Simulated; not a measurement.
# PdHgCl6Cs2, a composed functional: a self-consistent calculation at fixed positions

Program: an electronic-structure code (development build), plane waves with its own PAW datasets. The cell matches entry 1534699 of the Crystallography Open Database, at 0.961 times its volume per atom.

## Input

Lengths are in Å, energies in eV and positions fractional. Keys for the starting density, mixing and convergence are left out.

```yaml
crystal:
  lattice:
    - [-3.66666934, 3.66666934, 5.36482272]
    - [3.66666934, -3.66666934, 5.36482272]
    - [3.66666934, 3.66666934, -5.36482272]
  atoms:
    - { symbol: Pd, position: [0.0, 0.0, 0.0] }
    - { symbol: Hg, position: [0.5, 0.5, 0.0] }
    - { symbol: Cl, position: [0.288, 0.288, 0.0] }
    - { symbol: Cl, position: [0.712, 0.712, 0.0] }
    - { symbol: Cs, position: [0.75, 0.25, 0.5] }
    - { symbol: Cs, position: [0.25, 0.75, 0.5] }
    - { symbol: Cl, position: [0.218, 0.218, 0.436] }
    - { symbol: Cl, position: [0.218, 0.782, 0.0] }
    - { symbol: Cl, position: [0.782, 0.782, 0.564] }
    - { symbol: Cl, position: [0.782, 0.218, 0.0] }
kpoints:
  mp_grid: { grid: [3, 3, 4], shift: [0.5, 0.5, 0.5] }
magnetization:
  spin_polarized: false
scf:
  occupations: { method: fermi_dirac }
  lower_state_search: "off"
hamiltonian:
  pseudopotentials: { kind: paw }
  xc: { exchange: { rpbe: 0.88, pbe: 0.12 }, correlation: pbe }
basis:
  ecutwfc: 420
```

## Result

- Free energy: -38672.4210 eV per cell, -3867.2421 eV per atom (its zero depends on the PAW datasets)
- Energy extrapolated to zero smearing: -38672.4208 eV per cell
- Valence electrons: 98
- k-points at the start of the run: 12
- Spin: not polarised

Electrons near each atom are the smooth valence density's integral over a sphere (radii in Å: Pd 1.40, Hg 1.40, Cl 1.28, Cs 1.40). The spheres may overlap, only waves up to 11 Å⁻¹ are summed, and the values aren't ionic charges.

| Atom | Electrons |
|---|---|
| Pd 1 | 17.56 |
| Hg 2 | 18.68 |
| Cl 3 | 6.29 |
| Cl 4 | 6.29 |
| Cs 5 | 6.70 |
| Cs 6 | 6.70 |
| Cl 7 | 6.30 |
| Cl 8 | 6.30 |
| Cl 9 | 6.30 |
| Cl 10 | 6.30 |

Long-wave Fourier components of the smooth valence density, as its integral over the cell times exp(-iG·r), in electrons:

| h k l | d, Å | Re | Im |
|---|---|---|---|
| 0 1 0 | 6.054 | 0.45 | 0.00 |
| 0 1 -1 | 6.054 | 0.45 | 0.00 |
| 1 0 0 | 6.054 | 0.45 | 0.00 |
| 1 0 -1 | 6.054 | 0.45 | 0.00 |
| 1 1 -1 | 5.365 | 32.9 | 0.00 |
| 0 0 1 | 5.186 | 32.1 | 0.00 |
| 1 -1 0 | 5.186 | 32.1 | 0.00 |
| 0 2 -1 | 3.728 | 29.0 | 0.00 |
| 1 1 0 | 3.728 | 29.0 | 0.00 |
| 1 1 -2 | 3.728 | 29.0 | 0.00 |
| 2 0 -1 | 3.728 | 29.0 | 0.00 |
| 1 -1 1 | 3.667 | 28.3 | 0.00 |
| 1 -1 -1 | 3.667 | 28.3 | 0.00 |
| 1 2 -2 | 3.215 | 7.21 | 0.00 |

This state isn't known to be the ground state.
